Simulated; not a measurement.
# P2CsKMn2, PBE +U: a self-consistent calculation at fixed positions

Program: an electronic-structure code (development build), plane waves with its own PAW datasets. The cell is a crystal's, with a point defect. It was generated, and needn't be a real material.

## Input

Lengths are in Å, energies in eV and positions fractional. Keys for the starting density, mixing and convergence are left out.

```yaml
crystal:
  lattice:
    - [4.111848, -0.055699, -0.062711]
    - [-0.055699, 4.17117, -0.078471]
    - [-0.128014, -0.160186, 9.026413]
  atoms:
    - { symbol: P, position: [0.006252, 0.432536, 0.185346] }
    - { symbol: P, position: [0.419976, 0.00248, 0.819935] }
    - { symbol: Cs, position: [0.03143, 0.450188, 0.647427] }
    - { symbol: K, position: [0.56116, 0.953026, 0.321419] }
    - { symbol: Mn, position: [0.955943, 0.060192, 0.001863], spin: 4.5, spin_axis: [0.4396, -0.02218, 0.89792] }
    - { symbol: Mn, position: [0.526553, 0.421036, 0.022475], spin: 4.5, spin_axis: [0.45453, 0.0097, -0.89068] }
kpoints:
  mp_grid: { grid: [5, 4, 2], shift: [0.0, 0.5, 0.5] }
magnetization:
  noncollinear: true
  spin_orbit: false
scf:
  occupations: { method: fermi_dirac }
hamiltonian:
  pseudopotentials: { kind: paw }
  xc: pbe
  hubbard:
    projectors: all-electron-ortho-atomic
    sites: [{ species: Mn, l: d, u: 7.28, j: 0.78 }]
basis:
  ecutwfc: 420
```

## Result

- Free energy: -16514.2109 eV per cell, -2752.3685 eV per atom (its zero depends on the PAW datasets)
- Energy extrapolated to zero smearing: -16514.2108 eV per cell
- Valence electrons: 58
- k-points at the start of the run: 40
- Spin: spinor wavefunctions
- Total spin moment of the cell: about (0.0, 0.0, 0.0) μB

Electrons near each atom are the smooth valence density's integral over a sphere (radii in Å: P 1.39, Cs 1.40, K 1.40, Mn 1.40). The spheres may overlap, only waves up to 11 Å⁻¹ are summed, and the values aren't ionic charges. The spin moments are the program's own, under a smooth weight round each atom that overlaps its neighbours', so an atom can show some of a neighbour's spin and they needn't add up to the total.

| Atom | Electrons | Spin moment (x, y, z), μB |
|---|---|---|
| P 1 | 4.73 | 0.00, 0.00, 0.03 |
| P 2 | 4.55 | 0.00, 0.00, 0.00 |
| Cs 3 | 6.75 | 0.00, 0.00, 0.00 |
| K 4 | 7.89 | 0.00, 0.00, 0.00 |
| Mn 5 | 14.26 | -0.05, -0.07, 4.07 |
| Mn 6 | 14.16 | 0.05, 0.07, -4.10 |

Eigenvalues of the Hubbard occupation matrices (spin and orbital together):

- Mn 5 3d: 0.04 0.04 0.06 0.10 0.12 0.98 0.98 0.99 0.99 0.99
- Mn 6 3d: 0.04 0.05 0.06 0.07 0.11 0.98 0.99 0.99 0.99 0.99

Long-wave Fourier components of the smooth valence density, as its integral over the cell times exp(-iG·r), in electrons:

| h k l | d, Å | Re | Im |
|---|---|---|---|
| 0 0 1 | 9.019 | 23.9 | -3.40 |
| 0 0 2 | 4.509 | 13.9 | -3.51 |
| 0 1 0 | 4.168 | 2.28 | -11.2 |
| 1 0 0 | 4.109 | -0.98 | 5.11 |
| 0 1 -1 | 3.838 | 0.14 | -7.93 |
| 1 0 -1 | 3.783 | -4.45 | -1.09 |
| 0 1 1 | 3.731 | 1.66 | -12.4 |
| 1 0 1 | 3.698 | 3.79 | 8.99 |
| 0 1 -2 | 3.119 | 2.77 | -20.9 |
| 1 0 -2 | 3.084 | 2.94 | 11.0 |
| 0 0 3 | 3.006 | 23.9 | -2.16 |
| 0 1 2 | 3.006 | -5.48 | 2.75 |
| 1 0 2 | 2.993 | 1.26 | -2.41 |
| 1 -1 0 | 2.968 | 6.45 | 4.41 |

This state isn't known to be the ground state.
